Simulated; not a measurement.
# Cr2B6CeC, PBE: a self-consistent calculation at fixed positions

Program: an electronic-structure code (development build), plane waves with its own PAW datasets. The cell is a crystal's, with a point defect. It was generated, and needn't be a real material.

## Input

Lengths are in Å, energies in eV and positions fractional. Keys for the starting density, mixing and convergence are left out.

```yaml
crystal:
  lattice:
    - [-0.011814, 0.005331, 3.20955]
    - [3.379036, -4.300885, 1.585136]
    - [3.397156, 4.305858, -1.610119]
  atoms:
    - { symbol: Cr, position: [0.1391, 0.849142, 0.160453] }
    - { symbol: Cr, position: [0.861688, 0.152164, 0.856252] }
    - { symbol: B, position: [0.334812, 0.880565, 0.561328] }
    - { symbol: B, position: [0.667753, 0.123138, 0.471942] }
    - { symbol: B, position: [0.680783, 0.53664, 0.878745] }
    - { symbol: B, position: [0.344154, 0.452239, 0.130566] }
    - { symbol: B, position: [0.490859, 0.877862, 0.864336] }
    - { symbol: B, position: [0.504929, 0.136458, 0.132982] }
    - { symbol: Ce, position: [0.00684, 0.495881, 0.49872] }
    - { symbol: C, position: [0.725058, 0.856197, 0.299501] }
kpoints:
  mp_grid: { grid: [6, 4, 4], shift: [0.0, 0.5, 0.0] }
magnetization:
  spin_polarized: false
scf:
  occupations: { method: fermi_dirac }
  lower_state_search: "off"
hamiltonian:
  pseudopotentials: { kind: paw }
  xc: pbe
basis:
  ecutwfc: 420
```

## Result

- Free energy: -14514.2670 eV per cell, -1451.4267 eV per atom (its zero depends on the PAW datasets)
- Energy extrapolated to zero smearing: -14514.1656 eV per cell
- Valence electrons: 62
- k-points at the start of the run: 48
- Spin: not polarised

Electrons near each atom are the smooth valence density's integral over a sphere (radii in Å: Cr 1.40, B 1.15, Ce 1.40, C 1.06). The spheres may overlap, only waves up to 11 Å⁻¹ are summed, and the values aren't ionic charges.

| Atom | Electrons |
|---|---|
| Cr 1 | 14.96 |
| Cr 2 | 14.01 |
| B 3 | 2.98 |
| B 4 | 3.36 |
| B 5 | 2.80 |
| B 6 | 2.92 |
| B 7 | 3.34 |
| B 8 | 3.35 |
| Ce 9 | 9.70 |
| C 10 | 4.44 |

Long-wave Fourier components of the smooth valence density, as its integral over the cell times exp(-iG·r), in electrons:

| h k l | d, Å | Re | Im |
|---|---|---|---|
| 0 0 1 | 5.329 | 6.26 | -3.58 |
| 0 1 0 | 5.322 | 9.53 | 1.99 |
| 0 1 -1 | 4.306 | -2.96 | 0.27 |
| 0 1 1 | 3.388 | 21.5 | -2.70 |
| 1 0 0 | 3.011 | 10.8 | 2.18 |
| 1 1 -1 | 3.004 | 8.06 | -1.97 |
| 1 0 -1 | 2.909 | 11.6 | 0.12 |
| 1 1 0 | 2.892 | 11.7 | 1.13 |
| 0 0 2 | 2.665 | -2.44 | 1.43 |
| 0 2 0 | 2.661 | -0.82 | 2.41 |
| 0 1 -2 | 2.645 | -17.4 | -3.75 |
| 0 2 -1 | 2.642 | -19.0 | -1.95 |
| 1 -1 0 | 2.413 | -7.42 | 1.27 |
| 1 1 -2 | 2.408 | -9.22 | 0.04 |

This state isn't known to be the ground state.
